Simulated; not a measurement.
# Rh4Sr2B4, r2SCAN: a self-consistent calculation at fixed positions

Program: an electronic-structure code (development build), plane waves with its own PAW datasets. The cell is strained, with displaced atoms. It was generated, and needn't be a real material.

## Input

Lengths are in Å, energies in eV and positions fractional. Keys for the starting density, mixing and convergence are left out.

```yaml
crystal:
  lattice:
    - [-0.008607, 4.625515, 2.970247]
    - [0.04329, -4.631343, 2.979393]
    - [5.256753, -0.026549, -2.943919]
  atoms:
    - { symbol: Rh, position: [0.368354, 0.359295, 0.729919] }
    - { symbol: Rh, position: [0.639387, 0.631196, 0.261148] }
    - { symbol: Rh, position: [0.383631, 0.888522, 0.772799] }
    - { symbol: Rh, position: [0.141471, 0.648009, 0.260662] }
    - { symbol: Sr, position: [0.025504, 0.025306, 0.990669] }
    - { symbol: Sr, position: [0.749366, 0.247059, 0.497824] }
    - { symbol: B, position: [0.323064, 0.66526, 0.00328] }
    - { symbol: B, position: [0.69062, 0.33965, 0.003443] }
    - { symbol: B, position: [0.426866, 0.576269, 0.497103] }
    - { symbol: B, position: [0.081193, 0.95003, 0.509649] }
kpoints:
  mp_grid: { grid: [4, 4, 4], shift: [0.5, 0.0, 0.5] }
magnetization:
  spin_polarized: false
scf:
  occupations: { method: gaussian, width: 0.0452 }
  lower_state_search: "off"
hamiltonian:
  pseudopotentials: { kind: paw }
  xc: r2scan
basis:
  ecutwfc: 500
```

## Result

- Free energy: -33403.4765 eV per cell, -3340.3477 eV per atom (its zero depends on the PAW datasets)
- Energy extrapolated to zero smearing: -33403.4756 eV per cell
- Valence electrons: 100
- k-points at the start of the run: 32
- Spin: not polarised

Electrons near each atom are the smooth valence density's integral over a sphere (radii in Å: Rh 1.40, Sr 1.40, B 1.15). The spheres may overlap, only waves up to 11 Å⁻¹ are summed, and the values aren't ionic charges.

| Atom | Electrons |
|---|---|
| Rh 1 | 16.89 |
| Rh 2 | 16.82 |
| Rh 3 | 16.74 |
| Rh 4 | 16.83 |
| Sr 5 | 8.15 |
| Sr 6 | 8.15 |
| B 7 | 3.05 |
| B 8 | 3.01 |
| B 9 | 3.07 |
| B 10 | 3.20 |

Long-wave Fourier components of the smooth valence density, as its integral over the cell times exp(-iG·r), in electrons:

| h k l | d, Å | Re | Im |
|---|---|---|---|
| 0 0 1 | 5.274 | -1.75 | 0.12 |
| 1 -1 0 | 4.628 | 0.24 | -2.18 |
| 0 1 0 | 4.553 | -11.0 | 13.2 |
| 1 0 0 | 4.525 | -14.8 | -15.6 |
| 1 0 -1 | 4.512 | -14.4 | 12.8 |
| 0 1 -1 | 4.497 | -14.7 | -14.6 |
| 1 -1 -1 | 3.498 | 3.36 | -0.56 |
| 1 -1 1 | 3.459 | 3.44 | 0.48 |
| 1 1 -1 | 2.975 | -0.20 | -0.17 |
| 0 1 1 | 2.899 | 23.0 | 18.7 |
| 1 0 1 | 2.881 | 17.6 | -18.0 |
| 1 0 -2 | 2.871 | 17.5 | 16.7 |
| 0 1 -2 | 2.856 | 20.7 | -20.8 |
| 1 -2 0 | 2.663 | -8.33 | 9.49 |

This state isn't known to be the ground state.
